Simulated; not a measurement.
# PbCs2Cl6, RPBE: a self-consistent calculation at fixed positions

Program: an electronic-structure code (development build), plane waves with its own PAW datasets. The cell is a known structure type with other elements put in, at an estimated volume. It was generated, and needn't be a real material.

## Input

Lengths are in Å, energies in eV and positions fractional. Keys for the starting density, mixing and convergence are left out.

```yaml
crystal:
  lattice:
    - [0.0, 5.096529, 5.096529]
    - [5.096529, 0.0, 5.096529]
    - [5.096529, 5.096529, 0.0]
  atoms:
    - { symbol: Pb, position: [0.0, 0.0, 0.0] }
    - { symbol: Cs, position: [0.25, 0.25, 0.25] }
    - { symbol: Cs, position: [0.75, 0.75, 0.75] }
    - { symbol: Cl, position: [0.755, 0.245, 0.245] }
    - { symbol: Cl, position: [0.245, 0.755, 0.245] }
    - { symbol: Cl, position: [0.245, 0.755, 0.755] }
    - { symbol: Cl, position: [0.755, 0.245, 0.755] }
    - { symbol: Cl, position: [0.245, 0.245, 0.755] }
    - { symbol: Cl, position: [0.755, 0.755, 0.245] }
kpoints:
  mp_grid: { grid: [3, 3, 3], shift: [0.0, 0.0, 0.0] }
magnetization:
  spin_polarized: false
scf:
  occupations: { method: fermi_dirac }
  lower_state_search: "off"
hamiltonian:
  pseudopotentials: { kind: paw }
  xc: rpbe
basis:
  ecutwfc: 420
```

## Result

- Free energy: -29793.2692 eV per cell, -3310.3632 eV per atom (its zero depends on the PAW datasets)
- Energy extrapolated to zero smearing: -29793.2691 eV per cell
- Valence electrons: 74
- k-points at the start of the run: 4
- Spin: not polarised

Electrons near each atom are the smooth valence density's integral over a sphere (radii in Å: Pb 1.40, Cs 1.40, Cl 1.28). The spheres may overlap, only waves up to 11 Å⁻¹ are summed, and the values aren't ionic charges.

| Atom | Electrons |
|---|---|
| Pb 1 | 12.06 |
| Cs 2 | 6.72 |
| Cs 3 | 6.72 |
| Cl 4 | 6.24 |
| Cl 5 | 6.24 |
| Cl 6 | 6.24 |
| Cl 7 | 6.24 |
| Cl 8 | 6.24 |
| Cl 9 | 6.24 |

Long-wave Fourier components of the smooth valence density, as its integral over the cell times exp(-iG·r), in electrons:

| h k l | d, Å | Re | Im |
|---|---|---|---|
| 1 1 1 | 5.885 | 12.5 | 0.00 |
| 0 0 1 | 5.885 | 12.5 | 0.00 |
| 0 1 0 | 5.885 | 12.5 | 0.00 |
| 1 0 0 | 5.885 | 12.5 | 0.00 |
| 0 1 1 | 5.096 | 10.1 | 0.00 |
| 1 0 1 | 5.096 | 10.1 | 0.00 |
| 1 1 0 | 5.096 | 10.1 | 0.00 |
| 1 1 2 | 3.604 | 8.06 | 0.00 |
| 1 -1 0 | 3.604 | 8.06 | 0.00 |
| 0 1 -1 | 3.604 | 8.06 | 0.00 |
| 1 0 -1 | 3.604 | 8.06 | 0.00 |
| 1 2 1 | 3.604 | 8.06 | 0.00 |
| 2 1 1 | 3.604 | 8.06 | 0.00 |
| 0 1 2 | 3.073 | 7.34 | 0.00 |

This state isn't known to be the ground state.
